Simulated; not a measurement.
# Si6Ni6Sm2, a composed functional: a self-consistent calculation at fixed positions

Program: an electronic-structure code (development build), plane waves with its own PAW datasets. The cell is a known structure type with other elements put in, at an estimated volume. It was generated, and needn't be a real material.

## Input

Lengths are in Å, energies in eV and positions fractional. Keys for the starting density, mixing and convergence are left out.

```yaml
crystal:
  lattice:
    - [0.0, 3.942845, 0.0]
    - [3.942845, 0.0, 0.0]
    - [1.971423, 1.971423, -12.188113]
  atoms:
    - { symbol: Si, position: [0.0, 0.0, 0.0] }
    - { symbol: Ni, position: [0.5553, 0.0553, 0.8894] }
    - { symbol: Ni, position: [0.0553, 0.5553, 0.8894] }
    - { symbol: Ni, position: [0.4447, 0.9447, 0.1106] }
    - { symbol: Ni, position: [0.9447, 0.4447, 0.1106] }
    - { symbol: Si, position: [0.75, 0.25, 0.5] }
    - { symbol: Si, position: [0.25, 0.75, 0.5] }
    - { symbol: Si, position: [0.1063, 0.1063, 0.7874] }
    - { symbol: Si, position: [0.8937, 0.8937, 0.2126] }
    - { symbol: Ni, position: [0.1999, 0.1999, 0.6002] }
    - { symbol: Ni, position: [0.8001, 0.8001, 0.3998] }
    - { symbol: Sm, position: [0.3465, 0.3465, 0.307] }
    - { symbol: Sm, position: [0.6535, 0.6535, 0.693] }
    - { symbol: Si, position: [0.5, 0.5, 0.0] }
kpoints:
  mp_grid: { grid: [5, 5, 2], shift: [0.5, 0.5, 0.5] }
magnetization:
  spin_polarized: false
scf:
  occupations: { method: fermi_dirac }
  lower_state_search: "off"
hamiltonian:
  pseudopotentials: { kind: paw }
  xc: { exchange: { rpbe: 0.13, b88: 0.87 }, correlation: lda }
basis:
  ecutwfc: 420
```

## Result

- Free energy: -55864.8047 eV per cell, -3990.3432 eV per atom (its zero depends on the PAW datasets)
- Energy extrapolated to zero smearing: -55864.2301 eV per cell
- Valence electrons: 164
- k-points at the start of the run: 15
- Spin: not polarised

Electrons near each atom are the smooth valence density's integral over a sphere (radii in Å: Si 1.40, Ni 1.38, Sm 1.40). The spheres may overlap, only waves up to 11 Å⁻¹ are summed, and the values aren't ionic charges.

| Atom | Electrons |
|---|---|
| Si 1 | 3.99 |
| Ni 2 | 18.19 |
| Ni 3 | 18.19 |
| Ni 4 | 18.19 |
| Ni 5 | 18.19 |
| Si 6 | 3.76 |
| Si 7 | 3.76 |
| Si 8 | 3.91 |
| Si 9 | 3.91 |
| Ni 10 | 18.26 |
| Ni 11 | 18.26 |
| Sm 12 | 13.86 |
| Sm 13 | 13.86 |
| Si 14 | 3.82 |

Long-wave Fourier components of the smooth valence density, as its integral over the cell times exp(-iG·r), in electrons:

| h k l | d, Å | Re | Im |
|---|---|---|---|
| 0 0 1 | 12.188 | 16.7 | 0.00 |
| 0 0 2 | 6.094 | 8.42 | 0.00 |
| 0 0 3 | 4.063 | -3.77 | 0.00 |
| 0 1 0 | 3.892 | 0.15 | 0.00 |
| 0 1 1 | 3.892 | 0.15 | 0.00 |
| 1 0 0 | 3.892 | 0.15 | 0.00 |
| 1 0 1 | 3.892 | 0.15 | 0.00 |
| 0 1 -1 | 3.547 | -5.74 | 0.00 |
| 1 0 -1 | 3.547 | -5.74 | 0.00 |
| 0 1 2 | 3.547 | -5.74 | 0.00 |
| 1 0 2 | 3.547 | -5.74 | 0.00 |
| 0 1 3 | 3.066 | 23.4 | 0.00 |
| 0 1 -2 | 3.066 | 23.4 | 0.00 |
| 1 0 3 | 3.066 | 23.4 | 0.00 |

A later search on this cell and these settings reached a state 3.9 meV per atom lower, so the state above isn't the ground state.
